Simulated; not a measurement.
# Co4Pr4Al2, PBE +U: a self-consistent calculation at fixed positions

Program: an electronic-structure code (development build), plane waves with its own PAW datasets. The cell is strained, with displaced atoms. It was generated, and needn't be a real material.

## Input

Lengths are in Å, energies in eV and positions fractional. Keys for the starting density, mixing and convergence are left out.

```yaml
crystal:
  lattice:
    - [4.839706, 2.969899, -0.163711]
    - [4.659804, -2.66215, -0.017542]
    - [1.986101, 0.255992, -7.470699]
  atoms:
    - { symbol: Co, position: [0.265951, 0.02357, 0.976754], spin: 3.0 }
    - { symbol: Co, position: [0.034611, 0.716386, 0.503706], spin: 3.0 }
    - { symbol: Co, position: [0.730142, 0.998771, 0.00135], spin: 3.0 }
    - { symbol: Co, position: [0.943469, 0.301224, 0.487364], spin: 3.0 }
    - { symbol: Pr, position: [0.533674, 0.196538, 0.622773], spin: 2.0 }
    - { symbol: Pr, position: [0.821852, 0.459973, 0.829879], spin: 2.0 }
    - { symbol: Pr, position: [0.464471, 0.816325, 0.391542], spin: 2.0 }
    - { symbol: Pr, position: [0.167003, 0.524305, 0.152718], spin: 2.0 }
    - { symbol: Al, position: [0.119078, 0.862075, 0.748463] }
    - { symbol: Al, position: [0.903576, 0.099906, 0.256729] }
kpoints:
  mp_grid: { grid: [4, 4, 3], shift: [0.0, 0.5, 0.0] }
magnetization:
  spin_polarized: true
scf:
  occupations: { method: cold, width: 0.0856 }
hamiltonian:
  pseudopotentials: { kind: paw }
  xc: pbe
  hubbard:
    projectors: all-electron-ortho-atomic
    sites:
      - { species: Co, l: d, u_eff: 1.36 }
      - { species: Pr, l: f, u_eff: 5.88 }
basis:
  ecutwfc: 420
```

## Result

- Free energy: -49311.9211 eV per cell, -4931.1921 eV per atom (its zero depends on the PAW datasets)
- Energy extrapolated to zero smearing: -49311.9196 eV per cell
- Valence electrons: 126
- k-points at the start of the run: 24
- Spin: collinear
- Total spin moment of the cell: about 6.9 μB

Electrons near each atom are the smooth valence density's integral over a sphere (radii in Å: Co 1.39, Pr 1.40, Al 1.40). The spheres may overlap, only waves up to 11 Å⁻¹ are summed, and the values aren't ionic charges. The spin moments are the program's own, from other spheres that don't overlap.

| Atom | Electrons | Spin moment, μB |
|---|---|---|
| Co 1 | 16.62 | -0.75 |
| Co 2 | 16.90 | -0.43 |
| Co 3 | 16.62 | -0.76 |
| Co 4 | 16.93 | -0.38 |
| Pr 5 | 10.61 | 1.99 |
| Pr 6 | 10.53 | 2.05 |
| Pr 7 | 10.56 | 2.00 |
| Pr 8 | 10.49 | 2.06 |
| Al 9 | 2.36 | 0.01 |
| Al 10 | 2.36 | 0.01 |

Long-wave Fourier components of the smooth valence density, as the integral over the cell of the density times exp(-iG·r), in electrons:

| h k l | d, Å | Re | Im |
|---|---|---|---|
| 0 0 1 | 7.424 | -5.14 | 2.71 |
| 1 0 0 | 4.891 | 19.0 | 1.97 |
| 0 1 0 | 4.684 | 13.4 | -2.52 |
| 1 1 0 | 4.563 | -9.53 | 0.17 |
| 1 0 1 | 4.496 | -25.6 | -4.14 |
| 1 1 1 | 4.470 | -3.63 | 2.18 |
| 0 1 1 | 4.149 | 33.3 | -1.47 |
| 0 1 -1 | 3.797 | 14.3 | -4.39 |
| 1 0 -1 | 3.768 | -6.36 | -0.35 |
| 0 0 2 | 3.712 | 48.1 | 4.56 |
| 1 1 -1 | 3.486 | -8.81 | 0.61 |
| 1 1 2 | 3.364 | 25.7 | 1.03 |
| 1 0 2 | 3.272 | 12.9 | 1.47 |
| 0 1 2 | 3.059 | 17.3 | 4.05 |

This state isn't known to be the ground state. An open f shell has many self-consistent states, and a run often ends in a higher one.
